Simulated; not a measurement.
# Dy2Cl4, r2SCAN +U: a self-consistent calculation at fixed positions

Program: an electronic-structure code (development build), plane waves with its own PAW datasets. The cell is a known structure type with other elements put in, at an estimated volume. It was generated, and needn't be a real material.

## Input

Lengths are in Å, energies in eV and positions fractional. Keys for the starting density, mixing and convergence are left out.

```yaml
crystal:
  lattice:
    - [3.33087684, 3.33087684, 0.0]
    - [-3.33087684, 3.33087684, 0.0]
    - [0.0, 0.0, 6.66175367]
  atoms:
    - { symbol: Dy, position: [0.0, 0.0, 0.0], spin: 4.0 }
    - { symbol: Dy, position: [0.5, 0.5, 0.5], spin: -4.0 }
    - { symbol: Cl, position: [0.5, 0.0, 0.25] }
    - { symbol: Cl, position: [0.0, 0.5, 0.75] }
    - { symbol: Cl, position: [0.5, 0.0, 0.75] }
    - { symbol: Cl, position: [0.0, 0.5, 0.25] }
kpoints:
  mp_grid: { grid: [4, 4, 3], shift: [0.5, 0.5, 0.5] }
magnetization:
  spin_polarized: true
scf:
  occupations: { method: fermi_dirac, width: 0.033 }
hamiltonian:
  pseudopotentials: { kind: paw }
  xc: r2scan
  hubbard:
    projectors: all-electron-ortho-atomic
    sites: [{ species: Dy, l: f, u_eff: 4.88 }]
basis:
  ecutwfc: 500
```

## Result

- Free energy: -25585.1521 eV per cell, -4264.1920 eV per atom (its zero depends on the PAW datasets)
- Energy extrapolated to zero smearing: -25585.1521 eV per cell
- Valence electrons: 68
- k-points at the start of the run: 24 (the crystal's symmetry wasn't imposed)
- Spin: collinear
- Total spin moment of the cell: about 0.0 μB

Electrons near each atom are the smooth valence density's integral over a sphere (radii in Å: Dy 1.40, Cl 1.28). The spheres may overlap, only waves up to 11 Å⁻¹ are summed, and the values aren't ionic charges. The spin moments are the program's own, from other spheres that don't overlap.

| Atom | Electrons | Spin moment, μB |
|---|---|---|
| Dy 1 | 17.92 | 4.00 |
| Dy 2 | 17.92 | -4.00 |
| Cl 3 | 6.32 | 0.00 |
| Cl 4 | 6.32 | 0.00 |
| Cl 5 | 6.32 | 0.00 |
| Cl 6 | 6.32 | 0.00 |

Long-wave Fourier components of the smooth valence density, as the integral over the cell of the density times exp(-iG·r), in electrons:

| h k l | d, Å | Re | Im |
|---|---|---|---|
| 0 1 1 | 3.846 | 29.6 | 0.00 |
| 0 1 -1 | 3.846 | 29.6 | 0.00 |
| 1 0 1 | 3.846 | 29.6 | 0.00 |
| 1 0 -1 | 3.846 | 29.6 | 0.00 |
| 1 -1 0 | 3.331 | 11.1 | 0.00 |
| 1 1 0 | 3.331 | 11.1 | 0.00 |
| 0 0 2 | 3.331 | 11.1 | 0.00 |
| 0 2 0 | 2.355 | 30.2 | 0.00 |
| 2 0 0 | 2.355 | 30.2 | 0.00 |
| 1 1 2 | 2.355 | 30.2 | 0.00 |
| 1 1 -2 | 2.355 | 30.2 | 0.00 |
| 1 -1 2 | 2.355 | 30.2 | 0.00 |
| 1 -1 -2 | 2.355 | 30.2 | 0.00 |
| 1 -2 1 | 2.009 | 17.8 | 0.00 |

This state isn't known to be the ground state. An open f shell has many self-consistent states, and a run often ends in a higher one.
